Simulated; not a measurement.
# H2, a composed functional: a self-consistent calculation at fixed positions

Program: an electronic-structure code (development build), plane waves with its own PAW datasets. The system is an isolated atom, molecule or cluster in a periodic box.

## Input

Lengths are in Å, energies in eV and positions fractional. Keys for the starting density, mixing and convergence are left out.

```yaml
crystal:
  lattice:
    - [10.052992, 0.0, 0.0]
    - [0.0, 10.052992, 0.0]
    - [0.0, 0.0, 10.052992]
  atoms:
    - { symbol: H, position: [0.5, 0.5, 0.473154559], spin: 0.5 }
    - { symbol: H, position: [0.5, 0.5, 0.526845441], spin: 0.5 }
kpoints:
  mp_grid: { grid: [1, 1, 1], shift: [0.0, 0.0, 0.0] }
magnetization:
  spin_polarized: true
scf:
  occupations: { method: fermi_dirac }
hamiltonian:
  pseudopotentials: { kind: paw }
  xc:
    exchange: { pbe: { weight: 1.0, kappa: 0.46, mu: 0.1992 } }
    correlation: lyp
basis:
  ecutwfc: 420
total_charge: 1
```

## Result

- Free energy: -13.9829 eV per cell, -6.9915 eV per atom (its zero depends on the PAW datasets)
- Energy extrapolated to zero smearing: -13.9829 eV per cell
- Valence electrons: 1
- k-points at the start of the run: 1
- Spin: collinear
- Total spin moment of the cell: about 1.0 μB

Electrons near each atom are the smooth valence density's integral over a sphere (radii in Å: H 0.66). The spheres may overlap, only waves up to 11 Å⁻¹ are summed, and the values aren't ionic charges. The spin moments are the program's own, from other spheres that don't overlap.

| Atom | Electrons | Spin moment, μB |
|---|---|---|
| H 1 | 0.61 | 0.09 |
| H 2 | 0.61 | 0.09 |

Long-wave Fourier components of the smooth valence density, as its integral over the cell times exp(-iG·r), in electrons:

| h k l | d, Å | Re | Im |
|---|---|---|---|
| 0 0 1 | 10.053 | -0.97 | 0.00 |
| 0 1 0 | 10.053 | -0.98 | 0.00 |
| 1 0 0 | 10.053 | -0.98 | 0.00 |
| 0 1 1 | 7.109 | 0.95 | 0.00 |
| 0 1 -1 | 7.109 | 0.95 | 0.00 |
| 1 0 1 | 7.109 | 0.95 | 0.00 |
| 1 0 -1 | 7.109 | 0.95 | 0.00 |
| 1 1 0 | 7.109 | 0.95 | 0.00 |
| 1 -1 0 | 7.109 | 0.95 | 0.00 |
| 1 1 1 | 5.804 | -0.93 | 0.00 |
| 1 1 -1 | 5.804 | -0.93 | 0.00 |
| 1 -1 1 | 5.804 | -0.93 | 0.00 |
| 1 -1 -1 | 5.804 | -0.93 | 0.00 |
| 0 0 2 | 5.027 | 0.89 | 0.00 |

This state isn't known to be the ground state.
